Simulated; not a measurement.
# Na, PBE: a self-consistent calculation at fixed positions

Program: an electronic-structure code (development build), plane waves with its own PAW datasets. The system is an isolated atom, molecule or cluster in a periodic box.

## Input

Lengths are in Å, energies in eV and positions fractional. Keys for the starting density, mixing and convergence are left out.

```yaml
crystal:
  lattice:
    - [8.726195, 0.0, 0.0]
    - [0.0, 5.607562, 0.0]
    - [0.0, 0.0, 6.58654]
  atoms:
    - { symbol: Na, position: [0.196756, 0.552093, 0.240531] }
kpoints:
  mp_grid: { grid: [1, 1, 1], shift: [0.0, 0.0, 0.0] }
magnetization:
  spin_polarized: false
scf:
  occupations: { method: fermi_dirac }
  lower_state_search: "off"
hamiltonian:
  pseudopotentials: { kind: paw }
  xc: pbe
basis:
  ecutwfc: 420
```

## Result

- Free energy: -1485.8193 eV per cell, -1485.8193 eV per atom (its zero depends on the PAW datasets)
- Energy extrapolated to zero smearing: -1485.7500 eV per cell
- Valence electrons: 9
- k-points at the start of the run: 1
- Spin: not polarised

Electrons near each atom are the smooth valence density's integral over a sphere (radii in Å: Na 1.40). The spheres may overlap, only waves up to 11 Å⁻¹ are summed, and the values aren't ionic charges.

| Atom | Electrons |
|---|---|
| Na 1 | 8.12 |

Long-wave Fourier components of the smooth valence density, as its integral over the cell times exp(-iG·r), in electrons:

| h k l | d, Å | Re | Im |
|---|---|---|---|
| 1 0 0 | 8.726 | 2.77 | -7.96 |
| 0 0 1 | 6.587 | 0.48 | -8.01 |
| 0 1 0 | 5.608 | -7.34 | 2.49 |
| 1 0 1 | 5.257 | -7.14 | -2.97 |
| 1 0 -1 | 5.257 | 7.45 | 2.10 |
| 1 1 0 | 4.718 | -0.05 | 7.53 |
| 1 -1 0 | 4.718 | -4.63 | 5.94 |
| 2 0 0 | 4.363 | -5.88 | -4.65 |
| 0 1 1 | 4.270 | 1.95 | 7.09 |
| 0 1 -1 | 4.270 | -2.78 | -6.81 |
| 1 1 1 | 3.835 | 7.16 | 0.48 |
| 1 1 -1 | 3.835 | -7.17 | 0.38 |
| 1 -1 1 | 3.835 | 5.39 | 4.74 |
| 1 -1 -1 | 3.835 | -5.91 | -4.07 |

This state isn't known to be the ground state.
